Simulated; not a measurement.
# Cl8Pa2, PBE: a self-consistent calculation at fixed positions

Program: an electronic-structure code (development build), plane waves with its own PAW datasets. The cell is a known structure type with other elements put in, then strained and with its atoms displaced. It was generated, and needn't be a real material.

## Input

Lengths are in Å, energies in eV and positions fractional. Keys for the starting density, mixing and convergence are left out.

```yaml
crystal:
  lattice:
    - [-4.17922, 4.175946, 3.760926]
    - [4.181618, -4.17905, 3.767027]
    - [4.176675, 4.176505, -3.764368]
  atoms:
    - { symbol: Cl, position: [0.332009, 0.749943, 0.559267] }
    - { symbol: Cl, position: [0.791132, 0.702345, 0.427661] }
    - { symbol: Cl, position: [0.667602, 0.787955, 0.920254] }
    - { symbol: Cl, position: [0.818692, 0.333785, 0.089574] }
    - { symbol: Cl, position: [0.68207, 0.220541, 0.449803] }
    - { symbol: Cl, position: [0.231934, 0.708615, 0.989497] }
    - { symbol: Cl, position: [0.282293, 0.193317, 0.056221] }
    - { symbol: Cl, position: [0.197523, 0.26484, 0.555359] }
    - { symbol: Pa, position: [0.1135, 0.848736, 0.277806] }
    - { symbol: Pa, position: [0.885537, 0.130211, 0.745232] }
kpoints:
  mp_grid: { grid: [3, 3, 3], shift: [0.5, 0.5, 0.0] }
magnetization:
  spin_polarized: false
scf:
  occupations: { method: fermi_dirac }
  lower_state_search: "off"
hamiltonian:
  pseudopotentials: { kind: paw }
  xc: pbe
basis:
  ecutwfc: 420
```

## Result

- Free energy: -35948.4832 eV per cell, -3594.8483 eV per atom (its zero depends on the PAW datasets)
- Energy extrapolated to zero smearing: -35948.1915 eV per cell
- Valence electrons: 82
- k-points at the start of the run: 14
- Spin: not polarised

Electrons near each atom are the smooth valence density's integral over a sphere (radii in Å: Cl 1.28, Pa 1.40). The spheres may overlap, only waves up to 11 Å⁻¹ are summed, and the values aren't ionic charges.

| Atom | Electrons |
|---|---|
| Cl 1 | 6.25 |
| Cl 2 | 6.25 |
| Cl 3 | 6.18 |
| Cl 4 | 6.24 |
| Cl 5 | 6.25 |
| Cl 6 | 6.28 |
| Cl 7 | 6.20 |
| Cl 8 | 6.24 |
| Pa 9 | 9.65 |
| Pa 10 | 9.58 |

Long-wave Fourier components of the smooth valence density, as its integral over the cell times exp(-iG·r), in electrons:

| h k l | d, Å | Re | Im |
|---|---|---|---|
| 1 -1 0 | 5.910 | -3.36 | 2.06 |
| 0 0 1 | 5.906 | -2.18 | -2.10 |
| 0 1 0 | 5.595 | 9.44 | 1.46 |
| 0 1 -1 | 5.594 | -7.88 | -2.12 |
| 1 0 -1 | 5.592 | 4.91 | 0.97 |
| 1 0 0 | 5.590 | 11.0 | -0.72 |
| 1 -1 -1 | 4.179 | 18.8 | -1.96 |
| 1 -1 1 | 4.176 | -21.2 | 4.33 |
| 1 1 -1 | 3.764 | -4.40 | -2.07 |
| 1 -2 0 | 3.349 | -1.19 | 2.30 |
| 1 -2 1 | 3.348 | 1.50 | 2.80 |
| 0 1 1 | 3.347 | 3.13 | 2.26 |
| 2 -1 -1 | 3.347 | -5.58 | 0.65 |
| 1 0 -2 | 3.347 | 0.47 | -2.77 |

This state isn't known to be the ground state.
